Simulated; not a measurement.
# FO2La2, HSE06: a self-consistent calculation at fixed positions

Program: an electronic-structure code (development build), plane waves with its own PAW datasets. The cell is a known structure type with other elements put in, at an estimated volume. It was generated, and needn't be a real material.

## Input

Lengths are in Å, energies in eV and positions fractional. Keys for the starting density, mixing and convergence are left out.

```yaml
crystal:
  lattice:
    - [0.0, 3.819135, 0.0]
    - [3.819135, 0.0, 0.0]
    - [1.909567, 1.909567, -6.050185]
  atoms:
    - { symbol: F, position: [0.0, 0.0, 0.0] }
    - { symbol: O, position: [0.25, 0.75, 0.5] }
    - { symbol: O, position: [0.75, 0.25, 0.5] }
    - { symbol: La, position: [0.34045, 0.34045, 0.3191] }
    - { symbol: La, position: [0.65955, 0.65955, 0.6809] }
kpoints:
  mp_grid: { grid: [3, 3, 2], shift: [0, 0, 0] }
magnetization:
  spin_polarized: false
scf:
  occupations: { method: gaussian, width: 0.2417 }
hamiltonian:
  pseudopotentials: { kind: paw }
  xc: hse06
basis:
  ecutwfc: 420
```

## Result

The hybrid ran on the mesh above. Its free energy and density were then corrected to a 5×5×3 mesh, by adding the change that a PBE run showed between the two meshes.

- Free energy: -14457.8414 eV per cell, -2891.5683 eV per atom (its zero depends on the PAW datasets)
- Valence electrons: 41
- k-points at the start of the run: 8
- Spin: not polarised

Electrons near each atom are the smooth valence density's integral over a sphere (radii in Å: F 0.96, O 0.95, La 1.40). The spheres may overlap, only waves up to 11 Å⁻¹ are summed, and the values aren't ionic charges.

| Atom | Electrons |
|---|---|
| F 1 | 6.65 |
| O 2 | 5.93 |
| O 3 | 5.93 |
| La 4 | 8.57 |
| La 5 | 8.57 |

Long-wave Fourier components of the smooth valence density, as its integral over the cell times exp(-iG·r), in electrons:

| h k l | d, Å | Re | Im |
|---|---|---|---|
| 0 0 1 | 6.050 | -11.6 | 0.00 |
| 0 1 1 | 3.642 | 0.29 | 0.00 |
| 1 0 1 | 3.642 | 0.29 | 0.00 |
| 0 1 0 | 3.642 | 0.29 | 0.00 |
| 1 0 0 | 3.642 | 0.29 | 0.00 |
| 0 0 2 | 3.025 | 9.61 | 0.00 |
| 0 1 2 | 2.773 | 12.3 | 0.00 |
| 0 1 -1 | 2.773 | 12.3 | 0.00 |
| 1 0 2 | 2.773 | 12.3 | 0.00 |
| 1 0 -1 | 2.773 | 12.3 | 0.00 |
| 1 1 1 | 2.700 | 3.48 | 0.00 |
| 1 -1 0 | 2.700 | 3.48 | 0.00 |
| 1 1 0 | 2.466 | 10.5 | 0.00 |
| 1 1 2 | 2.466 | 10.5 | 0.00 |

This state isn't known to be the ground state.
